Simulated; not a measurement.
# SmRh3B2, r2SCAN with spin-orbit coupling: a self-consistent calculation at fixed positions

Program: an electronic-structure code (development build), plane waves with its own PAW datasets. The cell matches entry 1510815 of the Crystallography Open Database, at 0.975 times its volume per atom.

## Input

Lengths are in Å, energies in eV and positions fractional. Keys for the starting density, mixing and convergence are left out.

```yaml
crystal:
  lattice:
    - [5.386981, 0.0, 0.0]
    - [-2.693491, 4.665267, 0.0]
    - [0.0, 0.0, 3.082666]
  atoms:
    - { symbol: Sm, position: [0.0, 0.0, 0.0], spin: 5, spin_axis: [0.0, 0.0, 1.0] }
    - { symbol: Rh, position: [0.5, 0.0, 0.5], spin: -1, spin_axis: [0.0, 0.0, 1.0] }
    - { symbol: Rh, position: [0.5, 0.5, 0.5], spin: 1, spin_axis: [0.0, 0.0, 1.0] }
    - { symbol: Rh, position: [0.0, 0.5, 0.5], spin: -1, spin_axis: [0.0, 0.0, 1.0] }
    - { symbol: B, position: [0.3333, 0.6667, 0.0] }
    - { symbol: B, position: [0.6666, 0.3333, 0.0] }
kpoints:
  mp_grid: { grid: [4, 4, 6], shift: [0.0, 0.0, 0.0] }
magnetization:
  noncollinear: true
  spin_orbit: true
scf:
  occupations: { method: fermi_dirac, width: 0.0147 }
hamiltonian:
  pseudopotentials: { kind: paw_fr }
  xc: r2scan
basis:
  ecutwfc: 500
```

## Result

- Free energy: -27783.1970 eV per cell, -4630.5328 eV per atom (its zero depends on the PAW datasets)
- Energy extrapolated to zero smearing: -27783.1951 eV per cell
- Valence electrons: 73
- k-points at the start of the run: 64
- Spin: spinor wavefunctions
- Total spin moment of the cell: about (0.0, 0.0, 5.5) μB

Electrons near each atom are the smooth valence density's integral over a sphere (radii in Å: Sm 1.40, Rh 1.40, B 1.15). The spheres may overlap, only waves up to 11 Å⁻¹ are summed, and the values aren't ionic charges. The spin moments are the program's own, under a smooth weight round each atom that overlaps its neighbours', so an atom can show some of a neighbour's spin and they needn't add up to the total.

| Atom | Electrons | Spin moment (x, y, z), μB |
|---|---|---|
| Sm 1 | 13.83 | 0.00, 0.00, 5.13 |
| Rh 2 | 16.75 | 0.00, 0.00, -0.04 |
| Rh 3 | 16.75 | 0.00, 0.00, -0.02 |
| Rh 4 | 16.75 | 0.00, 0.00, -0.02 |
| B 5 | 3.07 | 0.00, 0.00, 0.00 |
| B 6 | 3.07 | 0.00, 0.00, 0.00 |

Long-wave Fourier components of the smooth valence density, as its integral over the cell times exp(-iG·r), in electrons:

| h k l | d, Å | Re | Im |
|---|---|---|---|
| 0 1 0 | 4.665 | -4.07 | 0.00 |
| 1 -1 0 | 4.665 | -4.06 | 0.00 |
| 1 0 0 | 4.665 | -4.06 | 0.00 |
| 0 0 1 | 3.083 | -21.1 | 0.00 |
| 1 -2 0 | 2.693 | 0.09 | 0.00 |
| 1 1 0 | 2.693 | 0.09 | 0.00 |
| 2 -1 0 | 2.693 | 0.09 | 0.00 |
| 0 1 1 | 2.572 | 15.6 | 0.00 |
| 0 1 -1 | 2.572 | 15.6 | 0.00 |
| 1 -1 1 | 2.572 | 15.6 | 0.00 |
| 1 -1 -1 | 2.572 | 15.6 | 0.00 |
| 1 0 1 | 2.572 | 15.6 | 0.00 |
| 1 0 -1 | 2.572 | 15.6 | 0.00 |
| 0 2 0 | 2.333 | 30.4 | 0.00 |

This state isn't known to be the ground state. An open f shell has many self-consistent states, and a run often ends in a higher one.
